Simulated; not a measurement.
# Ca2C2O6, r2SCAN: a self-consistent calculation at fixed positions

Program: an electronic-structure code (development build), plane waves with its own PAW datasets. The cell matches entry 4502441 of the Crystallography Open Database, at 1.034 times its volume per atom.

## Input

Lengths are in Å, energies in eV and positions fractional. Keys for the starting density, mixing and convergence are left out.

```yaml
crystal:
  lattice:
    - [2.52160899, 1.45585755, 5.74711588]
    - [-2.52160899, 1.45585755, 5.74711588]
    - [0.0, -2.911705, 5.74711588]
  atoms:
    - { symbol: Ca, position: [0.0, 0.0, 0.0] }
    - { symbol: Ca, position: [0.5, 0.5, 0.5] }
    - { symbol: C, position: [0.25, 0.25, 0.25] }
    - { symbol: C, position: [0.75, 0.75, 0.75] }
    - { symbol: O, position: [0.50699, 0.99301, 0.25] }
    - { symbol: O, position: [0.25, 0.50699, 0.99301] }
    - { symbol: O, position: [0.99301, 0.25, 0.50699] }
    - { symbol: O, position: [0.49301, 0.00699, 0.75] }
    - { symbol: O, position: [0.75, 0.49301, 0.00699] }
    - { symbol: O, position: [0.00699, 0.75, 0.49301] }
kpoints:
  mp_grid: { grid: [4, 4, 4], shift: [0.5, 0.5, 0.5] }
magnetization:
  spin_polarized: false
scf:
  occupations: { method: cold, width: 0.2219 }
  lower_state_search: "off"
hamiltonian:
  pseudopotentials: { kind: paw }
  xc: r2scan
basis:
  ecutwfc: 500
```

## Result

- Free energy: -7566.8760 eV per cell, -756.6876 eV per atom (its zero depends on the PAW datasets)
- Energy extrapolated to zero smearing: -7566.8760 eV per cell
- Valence electrons: 64
- k-points at the start of the run: 10
- Spin: not polarised

Electrons near each atom are the smooth valence density's integral over a sphere (radii in Å: Ca 1.40, C 1.06, O 0.95). The spheres may overlap, only waves up to 11 Å⁻¹ are summed, and the values aren't ionic charges.

| Atom | Electrons |
|---|---|
| Ca 1 | 8.47 |
| Ca 2 | 8.47 |
| C 3 | 5.83 |
| C 4 | 5.83 |
| O 5 | 5.98 |
| O 6 | 5.98 |
| O 7 | 5.98 |
| O 8 | 5.98 |
| O 9 | 5.98 |
| O 10 | 5.98 |

Long-wave Fourier components of the smooth valence density, as its integral over the cell times exp(-iG·r), in electrons:

| h k l | d, Å | Re | Im |
|---|---|---|---|
| 0 1 1 | 3.896 | -0.86 | 0.00 |
| 1 0 1 | 3.896 | -0.86 | 0.00 |
| 1 1 0 | 3.896 | -0.86 | 0.00 |
| 1 1 2 | 3.068 | 23.8 | 0.00 |
| 1 2 1 | 3.068 | 23.8 | 0.00 |
| 2 1 1 | 3.068 | 23.8 | 0.00 |
| 2 2 2 | 2.874 | -19.4 | 0.00 |
| 0 1 -1 | 2.522 | 4.05 | 0.00 |
| 1 0 -1 | 2.522 | 4.05 | 0.00 |
| 1 -1 0 | 2.522 | 4.05 | 0.00 |
| 0 1 2 | 2.309 | -15.2 | 0.00 |
| 1 0 2 | 2.309 | 15.2 | 0.00 |
| 1 2 0 | 2.309 | -15.2 | 0.00 |
| 2 1 0 | 2.309 | 15.2 | 0.00 |

This state isn't known to be the ground state.
